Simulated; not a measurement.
# PrRh3B2, PBE: a self-consistent calculation at fixed positions

Program: an electronic-structure code (development build), plane waves with its own PAW datasets. The cell is strained, with displaced atoms. It was generated, and needn't be a real material.

## Input

Lengths are in Å, energies in eV and positions fractional. Keys for the starting density, mixing and convergence are left out.

```yaml
crystal:
  lattice:
    - [2.677968, 4.634308, -0.013178]
    - [-2.703104, 4.64882, -0.011476]
    - [-0.000968, -0.008092, 3.064153]
  atoms:
    - { symbol: Pr, position: [0.98915, 0.01342, 0.96532] }
    - { symbol: Rh, position: [0.488689, 0.480062, 0.42422] }
    - { symbol: Rh, position: [0.494519, 0.990156, 0.533114] }
    - { symbol: Rh, position: [0.990293, 0.505837, 0.454481] }
    - { symbol: B, position: [0.32622, 0.35333, 0.004781] }
    - { symbol: B, position: [0.662063, 0.643024, 0.953594] }
kpoints:
  mp_grid: { grid: [4, 4, 6], shift: [0.0, 0.0, 0.0] }
magnetization:
  spin_polarized: false
scf:
  occupations: { method: fermi_dirac }
  lower_state_search: "off"
hamiltonian:
  pseudopotentials: { kind: paw }
  xc: pbe
basis:
  ecutwfc: 420
```

## Result

- Free energy: -26457.9260 eV per cell, -4409.6543 eV per atom (its zero depends on the PAW datasets)
- Energy extrapolated to zero smearing: -26457.7309 eV per cell
- Valence electrons: 70
- k-points at the start of the run: 52
- Spin: not polarised

Electrons near each atom are the smooth valence density's integral over a sphere (radii in Å: Pr 1.40, Rh 1.40, B 1.15). The spheres may overlap, only waves up to 11 Å⁻¹ are summed, and the values aren't ionic charges.

| Atom | Electrons |
|---|---|
| Pr 1 | 10.61 |
| Rh 2 | 16.98 |
| Rh 3 | 16.65 |
| Rh 4 | 16.77 |
| B 5 | 3.39 |
| B 6 | 3.12 |

Long-wave Fourier components of the smooth valence density, as the integral over the cell of the density times exp(-iG·r), in electrons:

| h k l | d, Å | Re | Im |
|---|---|---|---|
| 0 1 0 | 4.666 | -7.57 | -1.15 |
| 1 0 0 | 4.644 | -7.13 | -0.09 |
| 1 1 0 | 4.641 | -6.87 | 0.82 |
| 0 0 1 | 3.064 | -22.3 | -4.23 |
| 1 -1 0 | 2.691 | -2.93 | -0.42 |
| 1 2 0 | 2.689 | -2.37 | -5.11 |
| 2 1 0 | 2.676 | -2.63 | -1.73 |
| 0 1 -1 | 2.564 | 11.6 | -9.80 |
| 1 1 -1 | 2.563 | 11.9 | 2.08 |
| 1 0 -1 | 2.562 | 11.9 | 0.06 |
| 0 1 1 | 2.559 | 10.1 | 9.24 |
| 1 0 1 | 2.554 | 11.0 | 1.05 |
| 1 1 1 | 2.551 | 14.4 | -3.21 |
| 0 2 0 | 2.333 | 27.4 | 1.92 |

This state isn't known to be the ground state. Spin polarisation was switched off, and a magnetic state may lie much lower.
